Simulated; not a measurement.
# Br8Bi2PdHg2, PBE: a self-consistent calculation at fixed positions

Program: an electronic-structure code (development build), plane waves with its own PAW datasets. The cell is a known structure type with other elements put in, at an estimated volume. It was generated, and needn't be a real material.

## Input

Lengths are in Å, energies in eV and positions fractional. Keys for the starting density, mixing and convergence are left out.

```yaml
crystal:
  lattice:
    - [5.853522, 3.467379, 0.0]
    - [5.853522, -3.467379, 0.0]
    - [3.32554, 0.0, -9.485633]
  atoms:
    - { symbol: Br, position: [0.9177, 0.9177, 0.695] }
    - { symbol: Br, position: [0.0823, 0.0823, 0.305] }
    - { symbol: Bi, position: [0.3982, 0.3982, 0.8356] }
    - { symbol: Bi, position: [0.6018, 0.6018, 0.1644] }
    - { symbol: Pd, position: [0.0, 0.0, 0.0] }
    - { symbol: Br, position: [0.3494, 0.3494, 0.494] }
    - { symbol: Br, position: [0.6506, 0.6506, 0.506] }
    - { symbol: Hg, position: [0.134, 0.134, 0.5993] }
    - { symbol: Hg, position: [0.866, 0.866, 0.4007] }
    - { symbol: Br, position: [0.8965, 0.3759, 0.8711] }
    - { symbol: Br, position: [0.6241, 0.1035, 0.1289] }
    - { symbol: Br, position: [0.1035, 0.6241, 0.1289] }
    - { symbol: Br, position: [0.3759, 0.8965, 0.8711] }
kpoints:
  mp_grid: { grid: [3, 3, 2], shift: [0.5, 0.5, 0.5] }
magnetization:
  spin_polarized: false
scf:
  occupations: { method: gaussian, width: 0.0803 }
  lower_state_search: "off"
hamiltonian:
  pseudopotentials: { kind: paw }
  xc: pbe
basis:
  ecutwfc: 420
```

## Result

- Free energy: -81659.8669 eV per cell, -6281.5282 eV per atom (its zero depends on the PAW datasets)
- Energy extrapolated to zero smearing: -81659.8542 eV per cell
- Valence electrons: 144
- k-points at the start of the run: 6
- Spin: not polarised

Electrons near each atom are the smooth valence density's integral over a sphere (radii in Å: Br 1.40, Bi 1.40, Pd 1.40, Hg 1.40). The spheres may overlap, only waves up to 11 Å⁻¹ are summed, and the values aren't ionic charges.

| Atom | Electrons |
|---|---|
| Br 1 | 6.12 |
| Br 2 | 6.12 |
| Bi 3 | 12.55 |
| Bi 4 | 12.55 |
| Pd 5 | 17.56 |
| Br 6 | 6.11 |
| Br 7 | 6.11 |
| Hg 8 | 18.65 |
| Hg 9 | 18.65 |
| Br 10 | 6.10 |
| Br 11 | 6.10 |
| Br 12 | 6.10 |
| Br 13 | 6.10 |

Long-wave Fourier components of the smooth valence density, as its integral over the cell times exp(-iG·r), in electrons:

| h k l | d, Å | Re | Im |
|---|---|---|---|
| 0 0 1 | 9.486 | 1.12 | 0.00 |
| 0 1 0 | 5.873 | 23.4 | 0.00 |
| 1 0 0 | 5.873 | 23.4 | 0.00 |
| 1 1 1 | 5.656 | 29.1 | 0.00 |
| 1 1 0 | 5.524 | 17.7 | 0.00 |
| 0 1 1 | 5.440 | 13.6 | 0.00 |
| 1 0 1 | 5.440 | 13.6 | 0.00 |
| 0 0 2 | 4.743 | 15.9 | 0.00 |
| 0 1 -1 | 4.642 | -29.4 | 0.00 |
| 1 0 -1 | 4.642 | -29.4 | 0.00 |
| 1 1 2 | 4.386 | -21.0 | 0.00 |
| 1 1 -1 | 4.207 | 13.0 | 0.00 |
| 0 1 2 | 4.055 | 10.6 | 0.00 |
| 1 0 2 | 4.055 | 10.6 | 0.00 |

This state isn't known to be the ground state.
